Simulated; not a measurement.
# Se3RuGa2Cd, a composed functional +U: a self-consistent calculation at fixed positions

Program: an electronic-structure code (development build), plane waves with its own PAW datasets. The cell is a crystal's, with a point defect. It was generated, and needn't be a real material.

## Input

Lengths are in Å, energies in eV and positions fractional. Keys for the starting density, mixing and convergence are left out.

```yaml
crystal:
  lattice:
    - [0.134594, 5.507614, 0.139018]
    - [5.528482, 0.134594, 0.142325]
    - [2.69858, 2.691236, -5.269969]
  atoms:
    - { symbol: Se, position: [0.394475, 0.375592, 0.741015] }
    - { symbol: Ru, position: [0.624291, 0.134703, 0.253488] }
    - { symbol: Se, position: [0.87643, 0.888488, 0.735023] }
    - { symbol: Se, position: [0.114478, 0.612429, 0.265909] }
    - { symbol: Ga, position: [0.737586, 0.246686, 0.507952] }
    - { symbol: Ga, position: [0.505797, 0.492182, 0.00414] }
    - { symbol: Cd, position: [0.994139, 0.995213, 0.001952] }
kpoints:
  mp_grid: { grid: [4, 4, 4], shift: [0.0, 0.5, 0.5] }
magnetization:
  spin_polarized: false
scf:
  occupations: { method: fermi_dirac }
  lower_state_search: "off"
hamiltonian:
  pseudopotentials: { kind: paw }
  xc: { exchange: b88, correlation: lda }
  hubbard:
    projectors: all-electron-ortho-atomic
    sites: [{ species: Ru, l: d, u_eff: 1.16 }]
basis:
  ecutwfc: 420
```

## Result

- Free energy: -38478.2264 eV per cell, -5496.8895 eV per atom (its zero depends on the PAW datasets)
- Energy extrapolated to zero smearing: -38478.1151 eV per cell
- Valence electrons: 110
- k-points at the start of the run: 32
- Spin: not polarised

Electrons near each atom are the smooth valence density's integral over a sphere (radii in Å: Se 1.40, Ru 1.40, Ga 1.40, Cd 1.40). The spheres may overlap, only waves up to 11 Å⁻¹ are summed, and the values aren't ionic charges.

| Atom | Electrons |
|---|---|
| Se 1 | 15.29 |
| Ru 2 | 15.32 |
| Se 3 | 15.29 |
| Se 4 | 15.21 |
| Ga 5 | 12.69 |
| Ga 6 | 12.40 |
| Cd 7 | 19.23 |

Eigenvalues of the Hubbard occupation matrices (for one spin):

- Ru 2 4d: 0.52 0.74 0.79 0.91 0.92

Long-wave Fourier components of the smooth valence density, as its integral over the cell times exp(-iG·r), in electrons:

| h k l | d, Å | Re | Im |
|---|---|---|---|
| 0 0 1 | 5.401 | 13.6 | 0.47 |
| 0 1 0 | 5.014 | 5.14 | -13.0 |
| 1 0 0 | 4.997 | 4.95 | 13.6 |
| 0 1 1 | 4.821 | 6.38 | 12.4 |
| 1 0 1 | 4.809 | 4.19 | -11.5 |
| 1 1 1 | 3.990 | 14.8 | 0.56 |
| 1 -1 0 | 3.807 | 16.0 | -2.54 |
| 1 1 0 | 3.321 | 35.1 | 47.6 |
| 1 -1 1 | 3.112 | 31.8 | 42.2 |
| 1 -1 -1 | 3.111 | 32.0 | -42.7 |
| 1 1 2 | 3.108 | 31.5 | -43.2 |
| 0 1 -1 | 3.085 | 4.02 | 5.74 |
| 1 0 -1 | 3.080 | 5.73 | -5.97 |
| 0 1 2 | 2.951 | 4.33 | -9.82 |

This state isn't known to be the ground state.
